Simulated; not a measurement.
# ZnAl15As16, r2SCAN: a self-consistent calculation at fixed positions

Program: an electronic-structure code (development build), plane waves with its own PAW datasets. The cell is a crystal's, with a point defect. It was generated, and needn't be a real material.

## Input

Lengths are in Å, energies in eV and positions fractional. Keys for the starting density, mixing and convergence are left out.

```yaml
crystal:
  lattice:
    - [-5.71185829, 5.71185829, 5.71185829]
    - [5.71185829, -5.71185829, 5.71185829]
    - [5.71185829, 5.71185829, -5.71185829]
  atoms:
    - { symbol: Zn, position: [0.0, 0.0, 0.0] }
    - { symbol: Al, position: [0.0, 0.25, 0.75] }
    - { symbol: Al, position: [0.0, 0.5, 0.5] }
    - { symbol: Al, position: [0.0, 0.75, 0.25] }
    - { symbol: Al, position: [0.25, 0.0, 0.75] }
    - { symbol: Al, position: [0.25, 0.25, 0.5] }
    - { symbol: Al, position: [0.25, 0.5, 0.25] }
    - { symbol: Al, position: [0.25, 0.75, 0.0] }
    - { symbol: Al, position: [0.5, 0.0, 0.5] }
    - { symbol: Al, position: [0.5, 0.25, 0.25] }
    - { symbol: Al, position: [0.5, 0.5, 0.0] }
    - { symbol: Al, position: [0.5, 0.75, 0.75] }
    - { symbol: Al, position: [0.75, 0.0, 0.25] }
    - { symbol: Al, position: [0.75, 0.25, 0.0] }
    - { symbol: Al, position: [0.75, 0.5, 0.75] }
    - { symbol: Al, position: [0.75, 0.75, 0.5] }
    - { symbol: As, position: [0.25, 0.25, 0.25], spin: 0.25 }
    - { symbol: As, position: [0.25, 0.5, 0.0] }
    - { symbol: As, position: [0.25, 0.75, 0.75] }
    - { symbol: As, position: [0.25, 0.0, 0.5] }
    - { symbol: As, position: [0.5, 0.25, 0.0] }
    - { symbol: As, position: [0.5, 0.5, 0.75] }
    - { symbol: As, position: [0.5, 0.75, 0.5] }
    - { symbol: As, position: [0.5, 0.0, 0.25] }
    - { symbol: As, position: [0.75, 0.25, 0.75] }
    - { symbol: As, position: [0.75, 0.5, 0.5] }
    - { symbol: As, position: [0.75, 0.75, 0.25] }
    - { symbol: As, position: [0.75, 0.0, 0.0], spin: 0.25 }
    - { symbol: As, position: [0.0, 0.25, 0.5] }
    - { symbol: As, position: [0.0, 0.5, 0.25] }
    - { symbol: As, position: [0.0, 0.75, 0.0], spin: 0.25 }
    - { symbol: As, position: [0.0, 0.0, 0.75], spin: 0.25 }
kpoints:
  mp_grid: { grid: [3, 3, 3], shift: [0.5, 0.5, 0.5] }
magnetization:
  spin_polarized: true
scf:
  occupations: { method: fermi_dirac }
hamiltonian:
  pseudopotentials: { kind: paw }
  xc: r2scan
basis:
  ecutwfc: 500
```

## Result

- Free energy: -89283.6891 eV per cell, -2790.1153 eV per atom (its zero depends on the PAW datasets)
- Energy extrapolated to zero smearing: -89283.5848 eV per cell
- Valence electrons: 297
- k-points at the start of the run: 4
- Spin: collinear, with every site's spin moment under 0.01 μB

Electrons near each atom are the smooth valence density's integral over a sphere (radii in Å: Zn 1.40, Al 1.40, As 1.40). The spheres may overlap, only waves up to 11 Å⁻¹ are summed, and the values aren't ionic charges.

| Atom | Electrons |
|---|---|
| Zn 1 | 11.35 |
| Al 2 | 2.13 |
| Al 3 | 2.13 |
| Al 4 | 2.13 |
| Al 5 | 2.13 |
| Al 6 | 2.13 |
| Al 7 | 2.13 |
| Al 8 | 2.13 |
| Al 9 | 2.13 |
| Al 10 | 2.13 |
| Al 11 | 2.13 |
| Al 12 | 2.13 |
| Al 13 | 2.13 |
| Al 14 | 2.13 |
| Al 15 | 2.13 |
| Al 16 | 2.13 |
| As 17 | 14.28 |
| As 18 | 14.32 |
| As 19 | 14.32 |
| As 20 | 14.32 |
| As 21 | 14.32 |
| As 22 | 14.32 |
| As 23 | 14.32 |
| As 24 | 14.32 |
| As 25 | 14.32 |
| As 26 | 14.32 |
| As 27 | 14.32 |
| As 28 | 14.28 |
| As 29 | 14.32 |
| As 30 | 14.32 |
| As 31 | 14.28 |
| As 32 | 14.28 |

Long-wave Fourier components of the smooth valence density, as its integral over the cell times exp(-iG·r), in electrons:

| h k l | d, Å | Re | Im |
|---|---|---|---|
| 0 0 1 | 8.078 | 8.97 | 0.00 |
| 0 1 0 | 8.078 | 8.97 | 0.00 |
| 0 1 -1 | 8.078 | 8.97 | 0.00 |
| 1 0 0 | 8.078 | 8.97 | 0.00 |
| 1 0 -1 | 8.078 | 8.97 | 0.00 |
| 1 -1 0 | 8.078 | 8.97 | 0.00 |
| 1 1 -1 | 5.712 | 8.81 | 0.00 |
| 1 -1 1 | 5.712 | 8.81 | 0.00 |
| 1 -1 -1 | 5.712 | 8.81 | 0.00 |
| 0 1 1 | 4.664 | 8.68 | 0.03 |
| 0 1 -2 | 4.664 | 8.68 | 0.03 |
| 0 2 -1 | 4.664 | 8.68 | -0.03 |
| 1 0 1 | 4.664 | 8.68 | 0.03 |
| 1 0 -2 | 4.664 | 8.68 | 0.03 |

This state isn't known to be the ground state.
